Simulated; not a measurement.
# NiF6Pd, PBE +U: a self-consistent calculation at fixed positions

Program: an electronic-structure code (development build), plane waves with its own PAW datasets. The cell is a crystal's, with a point defect. It was generated, and needn't be a real material.

## Input

Lengths are in Å, energies in eV and positions fractional. Keys for the starting density, mixing and convergence are left out.

```yaml
crystal:
  lattice:
    - [4.911077, 0.275183, -0.089451]
    - [-2.217223, 4.092247, -0.084565]
    - [-2.458838, 1.134268, 4.637222]
  atoms:
    - { symbol: Ni, position: [0.501269, 0.50086, 0.507386] }
    - { symbol: F, position: [0.244676, 0.124569, 0.744432] }
    - { symbol: F, position: [0.890331, 0.368911, 0.771461] }
    - { symbol: F, position: [0.62863, 0.757385, 0.748921] }
    - { symbol: F, position: [0.738182, 0.862754, 0.253321] }
    - { symbol: F, position: [0.124803, 0.635792, 0.249005] }
    - { symbol: F, position: [0.37512, 0.24388, 0.254543] }
    - { symbol: Pd, position: [0.012532, 0.009278, 0.99393] }
kpoints:
  mp_grid: { grid: [4, 5, 4], shift: [0.0, 0.0, 0.0] }
magnetization:
  spin_polarized: true
scf:
  occupations: { method: fermi_dirac, width: 0.0195 }
hamiltonian:
  pseudopotentials: { kind: paw }
  xc: pbe
  hubbard:
    projectors: all-electron-ortho-atomic
    sites:
      - { species: Ni, l: d, u_eff: 2.12 }
      - { species: Pd, l: d, u_eff: 2.09 }
basis:
  ecutwfc: 420
```

## Result

- Free energy: -17655.2833 eV per cell, -2206.9104 eV per atom (its zero depends on the PAW datasets)
- Energy extrapolated to zero smearing: -17655.2833 eV per cell
- Valence electrons: 78
- k-points at the start of the run: 42
- Spin: collinear
- Total spin moment of the cell: about 2.0 μB

Electrons near each atom are the smooth valence density's integral over a sphere (radii in Å: Ni 1.38, F 0.96, Pd 1.40). The spheres may overlap, only waves up to 11 Å⁻¹ are summed, and the values aren't ionic charges. The spin moments are the program's own, from other spheres that don't overlap.

| Atom | Electrons | Spin moment, μB |
|---|---|---|
| Ni 1 | 18.09 | 1.56 |
| F 2 | 6.68 | 0.04 |
| F 3 | 6.79 | 0.03 |
| F 4 | 6.75 | 0.04 |
| F 5 | 6.64 | 0.03 |
| F 6 | 6.76 | 0.04 |
| F 7 | 6.75 | 0.03 |
| Pd 8 | 18.23 | 0.08 |

Long-wave Fourier components of the smooth valence density, as its integral over the cell times exp(-iG·r), in electrons:

| h k l | d, Å | Re | Im |
|---|---|---|---|
| 0 0 1 | 4.628 | -0.78 | 1.15 |
| 1 0 0 | 4.162 | -1.10 | -1.28 |
| 0 1 0 | 4.090 | -0.68 | -0.22 |
| 1 -1 -1 | 3.873 | -1.08 | -1.44 |
| 1 0 -1 | 3.846 | 33.1 | -1.40 |
| 0 1 1 | 3.508 | 31.4 | -1.07 |
| 1 -1 0 | 3.492 | 31.4 | 0.16 |
| 0 1 -1 | 2.755 | 17.7 | -1.09 |
| 1 0 1 | 2.661 | 19.6 | 0.37 |
| 1 -1 -2 | 2.629 | 18.6 | 1.01 |
| 1 1 0 | 2.556 | 7.56 | -2.10 |
| 2 -1 -1 | 2.443 | 8.69 | -1.16 |
| 1 0 -2 | 2.419 | -1.59 | -2.87 |
| 1 -2 -1 | 2.323 | 7.74 | 0.19 |

This state isn't known to be the ground state.
